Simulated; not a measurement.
# Gd2O2Br2, HSE06: a self-consistent calculation at fixed positions

Program: an electronic-structure code (development build), plane waves with its own PAW datasets. The cell is a known structure type with other elements put in, then strained and with its atoms displaced. It was generated, and needn't be a real material.

## Input

Lengths are in Å, energies in eV and positions fractional. Keys for the starting density, mixing and convergence are left out.

```yaml
crystal:
  lattice:
    - [3.884533, 0.004285, -0.023401]
    - [0.004285, 3.893208, -0.002412]
    - [-0.047798, -0.004927, 8.030715]
  atoms:
    - { symbol: Gd, position: [0.021895, 0.503479, 0.145403], spin: 7.0 }
    - { symbol: Gd, position: [0.529385, 0.000626, 0.849438], spin: 7.0 }
    - { symbol: O, position: [0.082288, 0.975332, 0.981965] }
    - { symbol: O, position: [0.494893, 0.481755, 0.99958] }
    - { symbol: Br, position: [0.027883, 0.447691, 0.671348] }
    - { symbol: Br, position: [0.482739, 0.040804, 0.318043] }
kpoints:
  mp_grid: { grid: [3, 3, 1], shift: [0, 0, 0] }
magnetization:
  spin_polarized: true
scf:
  occupations: { method: fermi_dirac }
  lower_state_search: full
hamiltonian:
  pseudopotentials: { kind: paw }
  xc: hse06
basis:
  ecutwfc: 420
```

## Result

The hybrid ran on the mesh above. Its free energy and density were then corrected to a 5×5×3 mesh, by adding the change that a PBE run showed between the two meshes.

- Free energy: -25386.4337 eV per cell, -4231.0723 eV per atom (its zero depends on the PAW datasets)
- Valence electrons: 62
- k-points at the start of the run: 5
- Spin: collinear
- Total spin moment of the cell: about 0.0 μB

Electrons near each atom are the smooth valence density's integral over a sphere (radii in Å: Gd 1.40, O 0.95, Br 1.40). The spheres may overlap, only waves up to 11 Å⁻¹ are summed, and the values aren't ionic charges. The spin moments are the program's own, from other spheres that don't overlap.

| Atom | Electrons | Spin moment, μB |
|---|---|---|
| Gd 1 | 15.72 | -6.83 |
| Gd 2 | 15.87 | 6.75 |
| O 3 | 5.82 | 0.00 |
| O 4 | 5.80 | 0.00 |
| Br 5 | 6.18 | -0.01 |
| Br 6 | 6.18 | 0.01 |

Long-wave Fourier components of the smooth valence density, as the integral over the cell of the density times exp(-iG·r), in electrons:

| h k l | d, Å | Re | Im |
|---|---|---|---|
| 0 0 1 | 8.030 | 25.6 | 0.86 |
| 0 0 2 | 4.015 | -1.93 | 0.63 |
| 0 1 0 | 3.893 | 0.07 | -2.04 |
| 1 0 0 | 3.884 | -0.64 | -3.36 |
| 1 0 -1 | 3.513 | 2.00 | 9.49 |
| 0 1 -1 | 3.505 | -0.52 | -11.6 |
| 0 1 1 | 3.502 | 0.18 | 14.2 |
| 1 0 1 | 3.480 | -3.10 | -13.2 |
| 1 0 -2 | 2.809 | 2.90 | 19.7 |
| 0 1 -2 | 2.797 | -0.93 | -22.5 |
| 0 1 2 | 2.793 | -1.16 | 24.6 |
| 1 0 2 | 2.775 | -2.47 | -23.5 |
| 1 1 0 | 2.753 | -15.3 | 2.41 |
| 1 -1 0 | 2.747 | -15.6 | 0.08 |

This state isn't known to be the ground state. The atoms' spin moments are those before the correction to the finer mesh.
